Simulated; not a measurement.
# Ga2Na2P4K4, PBE: a self-consistent calculation at fixed positions

Program: an electronic-structure code (development build), plane waves with its own PAW datasets. The cell is strained, with displaced atoms. It was generated, and needn't be a real material.

## Input

Lengths are in Å, energies in eV and positions fractional. Keys for the starting density, mixing and convergence are left out.

```yaml
crystal:
  lattice:
    - [-0.057385, 0.014206, 6.219126]
    - [6.503329, 0.011405, -0.059285]
    - [3.292852, 7.085674, -3.123127]
  atoms:
    - { symbol: Ga, position: [0.769536, 0.487571, 0.022718] }
    - { symbol: Ga, position: [0.240958, 0.516346, 0.972678] }
    - { symbol: Na, position: [0.215645, 0.006152, 0.976505] }
    - { symbol: Na, position: [0.748406, 0.002934, 0.983894] }
    - { symbol: P, position: [0.583619, 0.580898, 0.185359] }
    - { symbol: P, position: [0.399459, 0.39266, 0.806984] }
    - { symbol: P, position: [0.908779, 0.806027, 0.812686] }
    - { symbol: P, position: [0.107063, 0.222223, 0.183403] }
    - { symbol: K, position: [0.820603, 0.382029, 0.678808] }
    - { symbol: K, position: [0.202623, 0.575841, 0.385151] }
    - { symbol: K, position: [0.64661, 0.046488, 0.367079] }
    - { symbol: K, position: [0.335886, 0.934451, 0.644707] }
kpoints:
  mp_grid: { grid: [3, 3, 3], shift: [0.5, 0.0, 0.5] }
magnetization:
  spin_polarized: false
scf:
  occupations: { method: fermi_dirac }
  lower_state_search: "off"
hamiltonian:
  pseudopotentials: { kind: paw }
  xc: pbe
basis:
  ecutwfc: 420
```

## Result

- Free energy: -19717.4598 eV per cell, -1643.1216 eV per atom (its zero depends on the PAW datasets)
- Energy extrapolated to zero smearing: -19717.4596 eV per cell
- Valence electrons: 100
- k-points at the start of the run: 14
- Spin: not polarised

Electrons near each atom are the smooth valence density's integral over a sphere (radii in Å: Ga 1.40, Na 1.40, P 1.39, K 1.40). The spheres may overlap, only waves up to 11 Å⁻¹ are summed, and the values aren't ionic charges.

| Atom | Electrons |
|---|---|
| Ga 1 | 12.21 |
| Ga 2 | 12.32 |
| Na 3 | 8.46 |
| Na 4 | 8.40 |
| P 5 | 4.54 |
| P 6 | 4.55 |
| P 7 | 4.58 |
| P 8 | 4.56 |
| K 9 | 7.89 |
| K 10 | 7.87 |
| K 11 | 7.87 |
| K 12 | 7.88 |

Long-wave Fourier components of the smooth valence density, as its integral over the cell times exp(-iG·r), in electrons:

| h k l | d, Å | Re | Im |
|---|---|---|---|
| 0 0 1 | 7.087 | 27.6 | 4.79 |
| 0 1 1 | 5.918 | -10.5 | 0.90 |
| 0 1 0 | 5.902 | -9.67 | -1.71 |
| 1 0 0 | 5.704 | 0.59 | -1.39 |
| 1 0 -1 | 5.685 | 3.62 | 0.05 |
| 1 -1 -1 | 4.536 | 3.21 | -0.18 |
| 1 1 0 | 4.454 | 1.63 | 0.64 |
| 0 1 2 | 3.829 | -6.47 | 4.91 |
| 1 -1 0 | 3.822 | -11.5 | 2.44 |
| 1 -1 -2 | 3.819 | 11.4 | 2.43 |
| 0 1 -1 | 3.816 | -7.76 | -2.74 |
| 1 1 1 | 3.781 | 7.28 | 0.27 |
| 1 0 1 | 3.770 | 7.45 | 3.81 |
| 1 1 -1 | 3.761 | -3.91 | -4.15 |

This state isn't known to be the ground state.
